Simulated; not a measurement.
# Li2S2, a composed functional: a self-consistent calculation at fixed positions

Program: an electronic-structure code (development build), plane waves with its own PAW datasets. The cell is a crystal's, with a point defect. It was generated, and needn't be a real material.

## Input

Lengths are in Å, energies in eV and positions fractional. Keys for the starting density, mixing and convergence are left out.

```yaml
crystal:
  lattice:
    - [-0.008161, 3.21748, 0.052688]
    - [4.083836, -0.010435, 0.130345]
    - [1.870537, 1.517048, -5.171521]
  atoms:
    - { symbol: Li, position: [0.68095, 0.748646, 0.605508] }
    - { symbol: Li, position: [0.298537, 0.302293, 0.464516] }
    - { symbol: S, position: [0.617982, 0.117563, 0.745244] }
    - { symbol: S, position: [0.297816, 0.859221, 0.275277] }
kpoints:
  mp_grid: { grid: [6, 5, 4], shift: [0.0, 0.0, 0.5] }
magnetization:
  spin_polarized: false
scf:
  occupations: { method: gaussian, width: 0.0176 }
  lower_state_search: "off"
hamiltonian:
  pseudopotentials: { kind: paw }
  xc: { exchange: r2scan, correlation: pbe }
basis:
  ecutwfc: 500
```

## Result

- Free energy: -2223.1067 eV per cell, -555.7767 eV per atom (its zero depends on the PAW datasets)
- Energy extrapolated to zero smearing: -2223.1062 eV per cell
- Valence electrons: 18
- k-points at the start of the run: 60
- Spin: not polarised

Electrons near each atom are the smooth valence density's integral over a sphere (radii in Å: Li 1.40, S 1.32). The spheres may overlap, only waves up to 11 Å⁻¹ are summed, and the values aren't ionic charges.

| Atom | Electrons |
|---|---|
| Li 1 | 3.71 |
| Li 2 | 3.58 |
| S 3 | 5.30 |
| S 4 | 5.15 |

Long-wave Fourier components of the smooth valence density, as its integral over the cell times exp(-iG·r), in electrons:

| h k l | d, Å | Re | Im |
|---|---|---|---|
| 0 0 1 | 5.253 | -5.17 | 1.01 |
| 0 1 0 | 3.886 | 4.35 | 0.44 |
| 0 1 1 | 3.722 | 3.51 | 0.52 |
| 1 0 0 | 3.104 | -4.22 | -0.84 |
| 1 0 1 | 3.047 | -4.38 | -0.82 |
| 0 1 -1 | 2.745 | -1.52 | -0.43 |
| 0 0 2 | 2.626 | -1.95 | -0.46 |
| 0 1 2 | 2.577 | -1.38 | -1.12 |
| 1 -1 0 | 2.533 | -0.13 | 0.12 |
| 1 1 1 | 2.517 | -0.07 | -2.01 |
| 1 0 -1 | 2.409 | 5.22 | 1.69 |
| 1 0 2 | 2.331 | 3.57 | -0.29 |
| 1 1 0 | 2.330 | -2.15 | 0.56 |
| 1 -1 1 | 2.294 | -3.36 | -0.05 |

This state isn't known to be the ground state.
